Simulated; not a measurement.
# Sc10Ge10Au10, a composed functional: a self-consistent calculation at fixed positions

Program: an electronic-structure code (development build), plane waves with its own PAW datasets. The cell is a slab in vacuum. It was generated, and needn't be a real material.

## Input

Lengths are in Å, energies in eV and positions fractional. Keys for the starting density, mixing and convergence are left out.

```yaml
crystal:
  lattice:
    - [4.212279, 0.0, 0.0]
    - [0.08298, -6.700766, 0.0]
    - [0.0, 0.0, 31.026474]
  atoms:
    - { symbol: Sc, position: [0.943392, 0.011885, 0.023078] }
    - { symbol: Sc, position: [0.382025, 0.010275, 0.144501] }
    - { symbol: Sc, position: [0.919949, 0.019138, 0.263657] }
    - { symbol: Sc, position: [0.455662, 0.036344, 0.386468] }
    - { symbol: Sc, position: [0.915993, 0.021482, 0.506328] }
    - { symbol: Sc, position: [0.922686, 0.499329, 0.02271] }
    - { symbol: Sc, position: [0.420186, 0.504702, 0.138225] }
    - { symbol: Sc, position: [0.947748, 0.52897, 0.267274] }
    - { symbol: Sc, position: [0.470563, 0.537567, 0.385608] }
    - { symbol: Sc, position: [0.950066, 0.530613, 0.513402] }
    - { symbol: Ge, position: [0.426144, 0.292419, 0.063813] }
    - { symbol: Ge, position: [0.913583, 0.290379, 0.182964] }
    - { symbol: Ge, position: [0.396532, 0.315799, 0.305772] }
    - { symbol: Ge, position: [0.969224, 0.31517, 0.434041] }
    - { symbol: Ge, position: [0.474766, 0.314074, 0.551547] }
    - { symbol: Ge, position: [0.900781, 0.798087, 0.105236] }
    - { symbol: Ge, position: [0.423755, 0.818211, 0.226501] }
    - { symbol: Ge, position: [0.928408, 0.800054, 0.345759] }
    - { symbol: Ge, position: [0.426716, 0.818844, 0.469339] }
    - { symbol: Ge, position: [0.933767, 0.827342, 0.588174] }
    - { symbol: Au, position: [0.431261, 0.710974, 0.065112] }
    - { symbol: Au, position: [0.935953, 0.691268, 0.183052] }
    - { symbol: Au, position: [0.444972, 0.712974, 0.306313] }
    - { symbol: Au, position: [0.909249, 0.736587, 0.433208] }
    - { symbol: Au, position: [0.4244, 0.721854, 0.551202] }
    - { symbol: Au, position: [0.914266, 0.226067, 0.100794] }
    - { symbol: Au, position: [0.447345, 0.20461, 0.22272] }
    - { symbol: Au, position: [0.900404, 0.208871, 0.342396] }
    - { symbol: Au, position: [0.458287, 0.244245, 0.467665] }
    - { symbol: Au, position: [0.966838, 0.222601, 0.598013] }
kpoints:
  mp_grid: { grid: [4, 3, 1], shift: [0.0, 0.5, 0.0] }
magnetization:
  spin_polarized: false
scf:
  occupations: { method: fermi_dirac }
  lower_state_search: "off"
hamiltonian:
  pseudopotentials: { kind: paw }
  xc: { exchange: rpbe, correlation: pbe }
basis:
  ecutwfc: 420
```

## Result

- Free energy: -196055.1307 eV per cell, -6535.1710 eV per atom (its zero depends on the PAW datasets)
- Energy extrapolated to zero smearing: -196054.9019 eV per cell
- Valence electrons: 440
- k-points at the start of the run: 7
- Spin: not polarised

Electrons near each atom are the smooth valence density's integral over a sphere (radii in Å: Sc 1.40, Ge 1.40, Au 1.40). The spheres may overlap, only waves up to 11 Å⁻¹ are summed, and the values aren't ionic charges.

| Atom | Electrons |
|---|---|
| Sc 1 | 9.35 |
| Sc 2 | 9.59 |
| Sc 3 | 9.66 |
| Sc 4 | 9.58 |
| Sc 5 | 9.60 |
| Sc 6 | 9.42 |
| Sc 7 | 9.66 |
| Sc 8 | 9.65 |
| Sc 9 | 9.56 |
| Sc 10 | 9.64 |
| Ge 11 | 13.27 |
| Ge 12 | 13.27 |
| Ge 13 | 13.26 |
| Ge 14 | 13.27 |
| Ge 15 | 12.99 |
| Ge 16 | 13.28 |
| Ge 17 | 13.22 |
| Ge 18 | 13.22 |
| Ge 19 | 13.30 |
| Ge 20 | 12.92 |
| Au 21 | 18.07 |
| Au 22 | 18.11 |
| Au 23 | 18.23 |
| Au 24 | 18.13 |
| Au 25 | 18.10 |
| Au 26 | 18.19 |
| Au 27 | 18.19 |
| Au 28 | 18.13 |
| Au 29 | 18.18 |
| Au 30 | 17.79 |

Long-wave Fourier components of the smooth valence density, as its integral over the cell times exp(-iG·r), in electrons:

| h k l | d, Å | Re | Im |
|---|---|---|---|
| 0 0 1 | 31.026 | -80.2 | -199 |
| 0 0 2 | 15.513 | 51.0 | -55.3 |
| 0 0 3 | 10.342 | -37.0 | -15.1 |
| 0 0 4 | 7.757 | -1.10 | -58.3 |
| 0 1 0 | 6.701 | -0.65 | -1.55 |
| 0 1 1 | 6.550 | -3.65 | 1.22 |
| 0 1 -1 | 6.550 | -7.67 | -3.48 |
| 0 0 5 | 6.205 | -2.55 | -7.63 |
| 0 1 2 | 6.152 | -10.1 | 2.13 |
| 0 1 -2 | 6.152 | -0.49 | 2.82 |
| 0 1 3 | 5.624 | 1.84 | 3.15 |
| 0 1 -3 | 5.624 | 0.04 | -8.71 |
| 0 0 6 | 5.171 | -26.6 | -10.7 |
| 0 1 4 | 5.071 | -0.50 | 11.7 |

This state isn't known to be the ground state.
